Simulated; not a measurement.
# Pd4Sm2Al6, PBE +U: a self-consistent calculation at fixed positions

Program: an electronic-structure code (development build), plane waves with its own PAW datasets. The cell matches entry 1522065 of the Crystallography Open Database, at 1.000 times its volume per atom.

## Input

Lengths are in Å, energies in eV and positions fractional. Keys for the starting density, mixing and convergence are left out.

```yaml
crystal:
  lattice:
    - [2.70693391, 4.68854495, 0.0]
    - [8.12080172, -4.68854495, 0.0]
    - [0.0, 0.0, 4.2003057]
  atoms:
    - { symbol: Pd, position: [0.0, 0.3333, 0.0], spin: 1.0 }
    - { symbol: Pd, position: [0.5, 0.8333, 0.0], spin: -1.0 }
    - { symbol: Pd, position: [0.49995, 0.16665, 0.0], spin: 1.0 }
    - { symbol: Pd, position: [0.99995, 0.66665, 0.0], spin: -1.0 }
    - { symbol: Sm, position: [0.0, 0.0, 0.0], spin: 5.0 }
    - { symbol: Sm, position: [0.5, 0.5, 0.0], spin: -5.0 }
    - { symbol: Al, position: [0.25, 0.25, 0.5], spin: 0.0 }
    - { symbol: Al, position: [0.75, 0.75, 0.5], spin: 0.0 }
    - { symbol: Al, position: [0.0, 0.5, 0.5], spin: 0.0 }
    - { symbol: Al, position: [0.5, 0.0, 0.5], spin: 0.0 }
    - { symbol: Al, position: [0.25, 0.75, 0.5], spin: 0.0 }
    - { symbol: Al, position: [0.75, 0.25, 0.5], spin: 0.0 }
kpoints:
  mp_grid: { grid: [4, 2, 4], shift: [0.5, 0.0, 0.5] }
magnetization:
  spin_polarized: true
scf:
  occupations: { method: fermi_dirac }
hamiltonian:
  pseudopotentials: { kind: paw }
  xc: pbe
  hubbard:
    projectors: all-electron-ortho-atomic
    sites:
      - { species: Pd, l: d, u_eff: 1.8 }
      - { species: Sm, l: f, u_eff: 3.81 }
basis:
  ecutwfc: 420
```

## Result

- Free energy: -47611.2526 eV per cell, -3967.6044 eV per atom (its zero depends on the PAW datasets)
- Energy extrapolated to zero smearing: -47611.1174 eV per cell
- Valence electrons: 122
- k-points at the start of the run: 8
- Spin: collinear
- Total spin moment of the cell: about 0.0 μB

Electrons near each atom are the smooth valence density's integral over a sphere (radii in Å: Pd 1.40, Sm 1.40, Al 1.40). The spheres may overlap, only waves up to 11 Å⁻¹ are summed, and the values aren't ionic charges. The spin moments are the program's own, from other spheres that don't overlap.

| Atom | Electrons | Spin moment, μB |
|---|---|---|
| Pd 1 | 17.53 | -0.01 |
| Pd 2 | 17.53 | 0.01 |
| Pd 3 | 17.53 | 0.01 |
| Pd 4 | 17.53 | -0.01 |
| Sm 5 | 13.72 | 5.53 |
| Sm 6 | 13.72 | -5.53 |
| Al 7 | 2.30 | 0.00 |
| Al 8 | 2.30 | 0.00 |
| Al 9 | 2.30 | 0.00 |
| Al 10 | 2.30 | 0.00 |
| Al 11 | 2.31 | 0.00 |
| Al 12 | 2.31 | 0.00 |

Long-wave Fourier components of the smooth valence density, as its integral over the cell times exp(-iG·r), in electrons:

| h k l | d, Å | Re | Im |
|---|---|---|---|
| 1 1 0 | 4.689 | -8.99 | -0.01 |
| 0 2 0 | 4.689 | -8.99 | -0.01 |
| 1 -1 0 | 4.689 | -8.98 | 0.00 |
| 0 0 1 | 4.200 | 72.0 | 0.00 |
| 1 1 1 | 3.128 | -4.82 | -0.01 |
| 1 1 -1 | 3.128 | -4.82 | -0.01 |
| 0 2 1 | 3.128 | -4.81 | -0.01 |
| 0 2 -1 | 3.128 | -4.81 | -0.01 |
| 1 -1 1 | 3.128 | -4.82 | 0.00 |
| 1 -1 -1 | 3.128 | -4.82 | 0.00 |
| 1 3 0 | 2.707 | 57.7 | 0.03 |
| 2 0 0 | 2.707 | 57.7 | 0.01 |
| 1 -3 0 | 2.707 | 57.7 | -0.01 |
| 2 2 0 | 2.344 | -5.02 | -0.01 |

This state isn't known to be the ground state. An open f shell has many self-consistent states, and a run often ends in a higher one.
